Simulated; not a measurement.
# Sc3SnB, PBEsol: a self-consistent calculation at fixed positions

Program: an electronic-structure code (development build), plane waves with its own PAW datasets. The cell matches entry 1511324 of the Crystallography Open Database, at 1.031 times its volume per atom.

## Input

Lengths are in Å, energies in eV and positions fractional. Keys for the starting density, mixing and convergence are left out.

```yaml
crystal:
  lattice:
    - [4.618418, 0.0, 0.0]
    - [0.0, 4.618418, 0.0]
    - [0.0, 0.0, 4.618418]
  atoms:
    - { symbol: Sc, position: [0.0, 0.5, 0.5] }
    - { symbol: Sc, position: [0.5, 0.0, 0.5] }
    - { symbol: Sc, position: [0.5, 0.5, 0.0] }
    - { symbol: Sn, position: [0.0, 0.0, 0.0] }
    - { symbol: B, position: [0.5, 0.5, 0.5] }
kpoints:
  mp_grid: { grid: [4, 4, 4], shift: [0.0, 0.0, 0.0] }
magnetization:
  spin_polarized: false
scf:
  occupations: { method: fermi_dirac, width: 0.1289 }
  lower_state_search: "off"
hamiltonian:
  pseudopotentials: { kind: paw }
  xc: pbesol
basis:
  ecutwfc: 420
```

## Result

- Free energy: -12439.7722 eV per cell, -2487.9544 eV per atom (its zero depends on the PAW datasets)
- Energy extrapolated to zero smearing: -12439.7197 eV per cell
- Valence electrons: 50
- k-points at the start of the run: 10
- Spin: not polarised

Electrons near each atom are the smooth valence density's integral over a sphere (radii in Å: Sc 1.40, Sn 1.40, B 1.15). The spheres may overlap, only waves up to 11 Å⁻¹ are summed, and the values aren't ionic charges.

| Atom | Electrons |
|---|---|
| Sc 1 | 9.64 |
| Sc 2 | 9.64 |
| Sc 3 | 9.64 |
| Sn 4 | 12.32 |
| B 5 | 2.96 |

Long-wave Fourier components of the smooth valence density, as its integral over the cell times exp(-iG·r), in electrons:

| h k l | d, Å | Re | Im |
|---|---|---|---|
| 0 0 1 | 4.618 | 0.11 | 0.00 |
| 0 1 0 | 4.618 | 0.11 | 0.00 |
| 1 0 0 | 4.618 | 0.11 | 0.00 |
| 0 1 1 | 3.266 | 3.81 | 0.00 |
| 0 1 -1 | 3.266 | 3.81 | 0.00 |
| 1 0 1 | 3.266 | 3.81 | 0.00 |
| 1 0 -1 | 3.266 | 3.81 | 0.00 |
| 1 1 0 | 3.266 | 3.81 | 0.00 |
| 1 -1 0 | 3.266 | 3.81 | 0.00 |
| 1 1 1 | 2.666 | 23.1 | 0.00 |
| 1 1 -1 | 2.666 | 23.1 | 0.00 |
| 1 -1 1 | 2.666 | 23.1 | 0.00 |
| 1 -1 -1 | 2.666 | 23.1 | 0.00 |
| 0 0 2 | 2.309 | 21.6 | 0.00 |

This state isn't known to be the ground state.
